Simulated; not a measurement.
# Cl6Ga2, a composed functional: a self-consistent calculation at fixed positions

Program: an electronic-structure code (development build), plane waves with its own PAW datasets. The cell is strained, with displaced atoms. It was generated, and needn't be a real material.

## Input

Lengths are in Å, energies in eV and positions fractional. Keys for the starting density, mixing and convergence are left out.

```yaml
crystal:
  lattice:
    - [0.000702, 6.849401, 0.000251]
    - [5.969484, -3.424089, -0.000642]
    - [-1.858886, 3.4243, -5.720983]
  atoms:
    - { symbol: Cl, position: [0.749169, 0.00398, 0.022595] }
    - { symbol: Cl, position: [0.267248, 0.986384, 0.997161] }
    - { symbol: Cl, position: [0.310464, 0.174357, 0.55991] }
    - { symbol: Cl, position: [0.655423, 0.799445, 0.444308] }
    - { symbol: Cl, position: [0.182083, 0.579557, 0.206757] }
    - { symbol: Cl, position: [0.817327, 0.432704, 0.796586] }
    - { symbol: Ga, position: [0.380377, 0.930041, 0.240466] }
    - { symbol: Ga, position: [0.663558, 0.115419, 0.795036] }
kpoints:
  mp_grid: { grid: [2, 2, 2], shift: [0, 0, 0] }
magnetization:
  spin_polarized: false
scf:
  occupations: { method: fermi_dirac }
hamiltonian:
  pseudopotentials: { kind: paw }
  xc: { exchange: pbe, correlation: pbe, exx: { coeff: 0.44 } }
basis:
  ecutwfc: 420
```

## Result

The hybrid ran on the mesh above. Its free energy and density were then corrected to a 3×3×3 mesh, by adding the change that a PBE run showed between the two meshes.

- Free energy: -14062.6887 eV per cell, -1757.8361 eV per atom (its zero depends on the PAW datasets)
- Valence electrons: 68
- k-points at the start of the run: 8
- Spin: not polarised

Electrons near each atom are the smooth valence density's integral over a sphere (radii in Å: Cl 1.28, Ga 1.40). The spheres may overlap, only waves up to 11 Å⁻¹ are summed, and the values aren't ionic charges.

| Atom | Electrons |
|---|---|
| Cl 1 | 6.30 |
| Cl 2 | 6.27 |
| Cl 3 | 6.35 |
| Cl 4 | 6.19 |
| Cl 5 | 6.33 |
| Cl 6 | 6.46 |
| Ga 7 | 12.70 |
| Ga 8 | 12.50 |

Long-wave Fourier components of the smooth valence density, as its integral over the cell times exp(-iG·r), in electrons:

| h k l | d, Å | Re | Im |
|---|---|---|---|
| 0 0 1 | 5.721 | 7.49 | -1.14 |
| 0 1 0 | 5.678 | 24.0 | -1.44 |
| 1 0 0 | 5.595 | -15.3 | 1.30 |
| 1 -1 1 | 5.594 | -9.90 | 1.22 |
| 1 0 1 | 4.911 | -18.2 | 5.33 |
| 1 -1 0 | 4.911 | -23.4 | -0.14 |
| 0 1 -1 | 4.848 | -12.7 | 0.71 |
| 0 1 1 | 3.522 | 22.3 | -3.73 |
| 1 0 -1 | 3.460 | 20.7 | -0.07 |
| 1 -1 2 | 3.460 | 23.3 | -3.21 |
| 1 1 0 | 3.441 | -9.60 | -1.05 |
| 1 -2 1 | 3.440 | -6.38 | 0.88 |
| 2 -1 1 | 3.425 | 26.4 | -1.73 |
| 1 -1 -1 | 2.987 | -10.8 | -0.13 |

This state isn't known to be the ground state.
